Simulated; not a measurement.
# Mg2Sn, a composed functional: a self-consistent calculation at fixed positions

Program: an electronic-structure code (development build), plane waves with its own PAW datasets. The cell is a crystal's, with a point defect. It was generated, and needn't be a real material.

## Input

Lengths are in Å, energies in eV and positions fractional. Keys for the starting density, mixing and convergence are left out.

```yaml
crystal:
  lattice:
    - [-0.022997, 3.404816, 3.324989]
    - [3.500523, -0.064408, 3.3664]
    - [3.390868, 3.336572, 0.045248]
  atoms:
    - { symbol: Mg, position: [0.089444, 0.942072, 0.954767] }
    - { symbol: Sn, position: [0.275839, 0.227868, 0.230204] }
    - { symbol: Mg, position: [0.700917, 0.756033, 0.800849] }
kpoints:
  mp_grid: { grid: [5, 5, 5], shift: [0.0, 0.0, 0.5] }
magnetization:
  spin_polarized: false
scf:
  occupations: { method: fermi_dirac }
  lower_state_search: "off"
hamiltonian:
  pseudopotentials: { kind: paw }
  xc: { exchange: { slater: 0.84, rpbe: 0.16 }, correlation: pbe }
basis:
  ecutwfc: 420
```

## Result

- Free energy: -9646.2116 eV per cell, -3215.4039 eV per atom (its zero depends on the PAW datasets)
- Energy extrapolated to zero smearing: -9646.1951 eV per cell
- Valence electrons: 34
- k-points at the start of the run: 63
- Spin: not polarised

Electrons near each atom are the smooth valence density's integral over a sphere (radii in Å: Mg 1.40, Sn 1.40). The spheres may overlap, only waves up to 11 Å⁻¹ are summed, and the values aren't ionic charges.

| Atom | Electrons |
|---|---|
| Mg 1 | 9.07 |
| Sn 2 | 12.25 |
| Mg 3 | 8.85 |

Long-wave Fourier components of the smooth valence density, as its integral over the cell times exp(-iG·r), in electrons:

| h k l | d, Å | Re | Im |
|---|---|---|---|
| 0 1 0 | 3.999 | 9.10 | 0.75 |
| 1 0 0 | 3.934 | 2.59 | -6.61 |
| 1 1 1 | 3.902 | 6.42 | 2.74 |
| 0 0 1 | 3.833 | 11.1 | -0.12 |
| 0 1 1 | 3.454 | -9.77 | 4.84 |
| 1 0 1 | 3.401 | -9.21 | -1.65 |
| 1 1 0 | 3.322 | -8.63 | -3.25 |
| 1 -1 0 | 2.472 | 16.3 | -4.93 |
| 1 2 1 | 2.426 | 18.4 | 3.76 |
| 2 1 1 | 2.379 | 18.1 | -1.66 |
| 1 1 2 | 2.378 | 18.0 | 1.42 |
| 0 1 -1 | 2.374 | 18.8 | 2.36 |
| 1 0 -1 | 2.365 | 15.3 | -2.81 |
| 0 2 1 | 2.110 | -1.34 | 4.66 |

This state isn't known to be the ground state.
